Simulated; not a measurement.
# As2Tb2, r2SCAN: a self-consistent calculation at fixed positions

Program: an electronic-structure code (development build), plane waves with its own PAW datasets. The cell is a known structure type with other elements put in, at an estimated volume. It was generated, and needn't be a real material.

## Input

Lengths are in Å, energies in eV and positions fractional. Keys for the starting density, mixing and convergence are left out.

```yaml
crystal:
  lattice:
    - [0.0, 3.783563, 0.0]
    - [3.783563, 0.0, 0.0]
    - [1.891781, 1.891781, -6.401486]
  atoms:
    - { symbol: As, position: [0.416, 0.416, 0.168] }
    - { symbol: As, position: [0.166, 0.666, 0.668] }
    - { symbol: Tb, position: [0.0, 0.0, 0.0] }
    - { symbol: Tb, position: [0.75, 0.25, 0.5] }
kpoints:
  mp_grid: { grid: [5, 5, 3], shift: [0.5, 0.5, 0.5] }
magnetization:
  spin_polarized: false
scf:
  occupations: { method: methfessel_paxton, width: 0.195 }
  lower_state_search: standard
hamiltonian:
  pseudopotentials: { kind: paw }
  xc: r2scan
basis:
  ecutwfc: 500
```

## Result

- Free energy: -29636.8154 eV per cell, -7409.2039 eV per atom (its zero depends on the PAW datasets)
- Energy extrapolated to zero smearing: -29636.8243 eV per cell
- Valence electrons: 68
- k-points at the start of the run: 24
- Spin: not polarised

Electrons near each atom are the smooth valence density's integral over a sphere (radii in Å: As 1.40, Tb 1.40). The spheres may overlap, only waves up to 11 Å⁻¹ are summed, and the values aren't ionic charges.

| Atom | Electrons |
|---|---|
| As 1 | 14.36 |
| As 2 | 14.36 |
| Tb 3 | 16.86 |
| Tb 4 | 16.86 |

Long-wave Fourier components of the smooth valence density, as the integral over the cell of the density times exp(-iG·r), in electrons:

| h k l | d, Å | Re | Im |
|---|---|---|---|
| 0 1 0 | 3.628 | -2.52 | -9.06 |
| 0 1 1 | 3.628 | -2.52 | 9.06 |
| 1 0 0 | 3.628 | 9.06 | -2.52 |
| 1 0 1 | 3.628 | 9.06 | 2.52 |
| 0 0 2 | 3.201 | 13.5 | -18.3 |
| 0 1 2 | 2.831 | 21.0 | -1.50 |
| 0 1 -1 | 2.831 | 21.0 | 1.50 |
| 1 0 2 | 2.831 | 1.50 | 21.0 |
| 1 0 -1 | 2.831 | 1.50 | -21.0 |
| 1 1 0 | 2.469 | 28.1 | 15.0 |
| 1 1 2 | 2.469 | 28.1 | -15.0 |
| 1 -1 1 | 2.469 | 28.1 | -15.0 |
| 1 -1 -1 | 2.469 | 28.1 | 15.0 |
| 0 1 3 | 2.121 | 11.3 | 18.4 |

This state isn't known to be the ground state. Spin polarisation was switched off, and a magnetic state may lie much lower.
